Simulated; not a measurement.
# NS2Cl6Sb, PBE: a self-consistent calculation at fixed positions

Program: an electronic-structure code (development build), plane waves with its own PAW datasets. The cell is strained, with displaced atoms. It was generated, and needn't be a real material.

## Input

Lengths are in Å, energies in eV and positions fractional. Keys for the starting density, mixing and convergence are left out.

```yaml
crystal:
  lattice:
    - [-0.062468, 0.101, 6.985115]
    - [4.793296, -4.0044, 3.394505]
    - [4.798366, 3.937481, -3.476667]
  atoms:
    - { symbol: "N", position: [0.005172, 0.490451, 0.48971] }
    - { symbol: S, position: [0.186727, 0.310052, 0.68261] }
    - { symbol: S, position: [0.802937, 0.702035, 0.310133] }
    - { symbol: Cl, position: [0.282917, 0.718971, 0.294258] }
    - { symbol: Cl, position: [0.678367, 0.315423, 0.680553] }
    - { symbol: Sb, position: [0.997522, 0.003777, 0.003992] }
    - { symbol: Cl, position: [0.233384, 0.183637, 0.17119] }
    - { symbol: Cl, position: [0.272964, 0.805689, 0.846135] }
    - { symbol: Cl, position: [0.748028, 0.178858, 0.17404] }
    - { symbol: Cl, position: [0.770311, 0.821013, 0.815979] }
kpoints:
  mp_grid: { grid: [4, 3, 3], shift: [0.5, 0.5, 0.5] }
magnetization:
  spin_polarized: false
scf:
  occupations: { method: fermi_dirac }
  lower_state_search: "off"
hamiltonian:
  pseudopotentials: { kind: paw }
  xc: pbe
basis:
  ecutwfc: 420
```

## Result

- Free energy: -15152.4295 eV per cell, -1515.2430 eV per atom (its zero depends on the PAW datasets)
- Energy extrapolated to zero smearing: -15152.4292 eV per cell
- Valence electrons: 74
- k-points at the start of the run: 18
- Spin: not polarised

Electrons near each atom are the smooth valence density's integral over a sphere (radii in Å: N 1.02, S 1.32, Cl 1.28, Sb 1.40). The spheres may overlap, only waves up to 11 Å⁻¹ are summed, and the values aren't ionic charges.

| Atom | Electrons |
|---|---|
| N 1 | 5.25 |
| S 2 | 5.79 |
| S 3 | 5.54 |
| Cl 4 | 6.24 |
| Cl 5 | 6.14 |
| Sb 6 | 13.18 |
| Cl 7 | 6.21 |
| Cl 8 | 6.16 |
| Cl 9 | 6.19 |
| Cl 10 | 6.21 |

Long-wave Fourier components of the smooth valence density, as its integral over the cell times exp(-iG·r), in electrons:

| h k l | d, Å | Re | Im |
|---|---|---|---|
| 0 1 0 | 6.203 | 11.1 | 0.14 |
| 0 0 1 | 6.120 | 11.7 | -1.16 |
| 1 0 -1 | 5.691 | 10.9 | 0.80 |
| 1 1 0 | 5.599 | 10.8 | 0.05 |
| 1 0 0 | 5.348 | 16.4 | -0.22 |
| 1 1 -1 | 5.199 | 17.5 | 0.09 |
| 0 1 1 | 4.795 | 21.3 | -0.52 |
| 0 1 -1 | 4.020 | 20.4 | 2.28 |
| 1 -1 -1 | 3.610 | 12.5 | -0.02 |
| 1 0 -2 | 3.532 | 11.6 | -0.84 |
| 1 1 1 | 3.531 | 12.8 | -0.92 |
| 1 2 0 | 3.518 | 12.4 | 0.61 |
| 2 1 -1 | 3.491 | 11.0 | 1.37 |
| 1 -1 0 | 3.333 | 3.83 | 0.32 |

This state isn't known to be the ground state.
